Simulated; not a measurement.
# Mn2O4, r2SCAN +U: a self-consistent calculation at fixed positions

Program: an electronic-structure code (development build), plane waves with its own PAW datasets. The cell is a known structure type with other elements put in, at an estimated volume. It was generated, and needn't be a real material.

## Input

Lengths are in Å, energies in eV and positions fractional. Keys for the starting density, mixing and convergence are left out.

```yaml
crystal:
  lattice:
    - [4.50459002, 0.0, 0.0]
    - [0.0, 4.50459002, 0.0]
    - [0.0, 0.0, 2.9610998]
  atoms:
    - { symbol: Mn, position: [0.0, 0.0, 0.0], spin: 3.0 }
    - { symbol: Mn, position: [0.5, 0.5, 0.5], spin: 3.0 }
    - { symbol: O, position: [0.304, 0.304, 0.0] }
    - { symbol: O, position: [0.696, 0.696, 0.0] }
    - { symbol: O, position: [0.804, 0.196, 0.5] }
    - { symbol: O, position: [0.196, 0.804, 0.5] }
kpoints:
  mp_grid: { grid: [4, 4, 6], shift: [0.0, 0.0, 0.0] }
magnetization:
  spin_polarized: true
scf:
  occupations: { method: fermi_dirac, width: 0.0304 }
hamiltonian:
  pseudopotentials: { kind: paw }
  xc: r2scan
  hubbard:
    projectors: all-electron-ortho-atomic
    sites: [{ species: Mn, l: d, u_eff: 5.39 }]
basis:
  ecutwfc: 500
```

## Result

- Free energy: -10077.2230 eV per cell, -1679.5372 eV per atom (its zero depends on the PAW datasets)
- Energy extrapolated to zero smearing: -10077.2199 eV per cell
- Valence electrons: 54
- k-points at the start of the run: 24
- Spin: collinear
- Total spin moment of the cell: about 6.0 μB

Electrons near each atom are the smooth valence density's integral over a sphere (radii in Å: Mn 1.40, O 0.95). The spheres may overlap, only waves up to 11 Å⁻¹ are summed, and the values aren't ionic charges. The spin moments are the program's own, from other spheres that don't overlap.

| Atom | Electrons | Spin moment, μB |
|---|---|---|
| Mn 1 | 15.28 | 3.22 |
| Mn 2 | 15.28 | 3.22 |
| O 3 | 5.72 | -0.33 |
| O 4 | 5.72 | -0.33 |
| O 5 | 5.72 | -0.33 |
| O 6 | 5.72 | -0.33 |

Long-wave Fourier components of the smooth valence density, as its integral over the cell times exp(-iG·r), in electrons:

| h k l | d, Å | Re | Im |
|---|---|---|---|
| 1 1 0 | 3.185 | 22.8 | 0.00 |
| 1 -1 0 | 3.185 | 22.8 | 0.00 |
| 0 1 1 | 2.474 | 12.7 | 0.00 |
| 0 1 -1 | 2.474 | 12.7 | 0.00 |
| 1 0 1 | 2.474 | 12.7 | 0.00 |
| 1 0 -1 | 2.474 | 12.7 | 0.00 |
| 0 2 0 | 2.252 | 5.82 | 0.00 |
| 2 0 0 | 2.252 | 5.82 | 0.00 |
| 1 1 1 | 2.169 | -12.0 | 0.00 |
| 1 1 -1 | 2.169 | -12.0 | 0.00 |
| 1 -1 1 | 2.169 | 12.0 | 0.00 |
| 1 -1 -1 | 2.169 | 12.0 | 0.00 |
| 1 2 0 | 2.014 | 7.27 | 0.00 |
| 1 -2 0 | 2.014 | -7.27 | 0.00 |

This state isn't known to be the ground state.
